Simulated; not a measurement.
# Zr2Cd4, a composed functional: a self-consistent calculation at fixed positions

Program: an electronic-structure code (development build), plane waves with its own PAW datasets. The cell is a known structure type with other elements put in, at an estimated volume. It was generated, and needn't be a real material.

## Input

Lengths are in Å, energies in eV and positions fractional. Keys for the starting density, mixing and convergence are left out.

```yaml
crystal:
  lattice:
    - [0.0, 4.258731, 4.258731]
    - [4.258731, 0.0, 4.258731]
    - [4.258731, 4.258731, 0.0]
  atoms:
    - { symbol: Zr, position: [0.0, 0.0, 0.0] }
    - { symbol: Zr, position: [0.25, 0.25, 0.25] }
    - { symbol: Cd, position: [0.625, 0.625, 0.625] }
    - { symbol: Cd, position: [0.125, 0.625, 0.625] }
    - { symbol: Cd, position: [0.625, 0.625, 0.125] }
    - { symbol: Cd, position: [0.625, 0.125, 0.625] }
kpoints:
  mp_grid: { grid: [4, 4, 4], shift: [0.0, 0.0, 0.0] }
magnetization:
  spin_polarized: false
scf:
  occupations: { method: fermi_dirac, width: 0.0108 }
  lower_state_search: "off"
hamiltonian:
  pseudopotentials: { kind: paw }
  xc: { exchange: rpw86, correlation: pbe }
basis:
  ecutwfc: 420
```

## Result

- Free energy: -41651.7646 eV per cell, -6941.9608 eV per atom (its zero depends on the PAW datasets)
- Energy extrapolated to zero smearing: -41651.7610 eV per cell
- Valence electrons: 104
- k-points at the start of the run: 8
- Spin: not polarised

Electrons near each atom are the smooth valence density's integral over a sphere (radii in Å: Zr 1.40, Cd 1.40). The spheres may overlap, only waves up to 11 Å⁻¹ are summed, and the values aren't ionic charges.

| Atom | Electrons |
|---|---|
| Zr 1 | 9.68 |
| Zr 2 | 9.68 |
| Cd 3 | 18.73 |
| Cd 4 | 18.73 |
| Cd 5 | 18.73 |
| Cd 6 | 18.73 |

Long-wave Fourier components of the smooth valence density, as its integral over the cell times exp(-iG·r), in electrons:

| h k l | d, Å | Re | Im |
|---|---|---|---|
| 0 0 1 | 4.918 | -15.2 | 15.2 |
| 0 1 0 | 4.918 | -15.2 | 15.2 |
| 1 0 0 | 4.918 | -15.2 | 15.2 |
| 1 1 1 | 4.918 | -15.2 | -15.2 |
| 0 1 -1 | 3.011 | 11.5 | 0.00 |
| 1 0 -1 | 3.011 | 11.5 | 0.00 |
| 1 1 2 | 3.011 | 11.5 | 0.00 |
| 1 -1 0 | 3.011 | 11.5 | 0.00 |
| 1 2 1 | 3.011 | 11.5 | 0.00 |
| 2 1 1 | 3.011 | 11.5 | 0.00 |
| 0 1 2 | 2.568 | 21.7 | 21.7 |
| 0 2 1 | 2.568 | 21.7 | 21.7 |
| 1 0 2 | 2.568 | 21.7 | 21.7 |
| 1 1 -1 | 2.568 | 21.7 | -21.7 |

This state isn't known to be the ground state.
